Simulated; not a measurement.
# Ge2Pt2La, PBE: a self-consistent calculation at fixed positions

Program: an electronic-structure code (development build), plane waves with its own PAW datasets. The cell is a known structure type with other elements put in, then strained and with its atoms displaced. It was generated, and needn't be a real material.

## Input

Lengths are in Å, energies in eV and positions fractional. Keys for the starting density, mixing and convergence are left out.

```yaml
crystal:
  lattice:
    - [0.0013, 4.378031, -0.000282]
    - [4.358794, 0.0013, -0.007532]
    - [2.188681, 2.189988, -5.020167]
  atoms:
    - { symbol: Ge, position: [0.351456, 0.325134, 0.30178] }
    - { symbol: Ge, position: [0.632901, 0.515036, 0.787693] }
    - { symbol: Pt, position: [0.744244, 0.276434, 0.515872] }
    - { symbol: Pt, position: [0.21752, 0.637573, 0.53701] }
    - { symbol: La, position: [0.000259, 0.043781, 0.994472] }
kpoints:
  mp_grid: { grid: [5, 5, 4], shift: [0.5, 0.0, 0.5] }
magnetization:
  spin_polarized: false
scf:
  occupations: { method: fermi_dirac }
  lower_state_search: "off"
hamiltonian:
  pseudopotentials: { kind: paw }
  xc: pbe
basis:
  ecutwfc: 420
```

## Result

- Free energy: -39887.7634 eV per cell, -7977.5527 eV per atom (its zero depends on the PAW datasets)
- Energy extrapolated to zero smearing: -39887.7297 eV per cell
- Valence electrons: 75
- k-points at the start of the run: 50
- Spin: not polarised

Electrons near each atom are the smooth valence density's integral over a sphere (radii in Å: Ge 1.40, Pt 1.40, La 1.40). The spheres may overlap, only waves up to 11 Å⁻¹ are summed, and the values aren't ionic charges.

| Atom | Electrons |
|---|---|
| Ge 1 | 13.57 |
| Ge 2 | 13.75 |
| Pt 3 | 17.43 |
| Pt 4 | 17.38 |
| La 5 | 8.31 |

Long-wave Fourier components of the smooth valence density, as its integral over the cell times exp(-iG·r), in electrons:

| h k l | d, Å | Re | Im |
|---|---|---|---|
| 0 0 1 | 5.016 | -22.9 | 5.49 |
| 1 0 1 | 4.013 | -10.6 | 4.03 |
| 1 0 0 | 4.012 | -5.86 | -0.42 |
| 0 1 1 | 4.003 | 4.11 | -3.01 |
| 0 1 0 | 3.993 | -21.3 | -13.6 |
| 1 1 1 | 3.090 | 3.25 | -0.28 |
| 1 -1 0 | 3.088 | 0.19 | -3.99 |
| 1 0 2 | 2.658 | 13.2 | -5.73 |
| 0 1 2 | 2.658 | 13.0 | -1.22 |
| 1 0 -1 | 2.657 | 14.0 | 3.71 |
| 0 1 -1 | 2.649 | 18.8 | 10.5 |
| 1 1 2 | 2.634 | 17.4 | 0.42 |
| 1 -1 -1 | 2.632 | 15.5 | 2.05 |
| 1 1 0 | 2.628 | 19.4 | 6.27 |

This state isn't known to be the ground state.
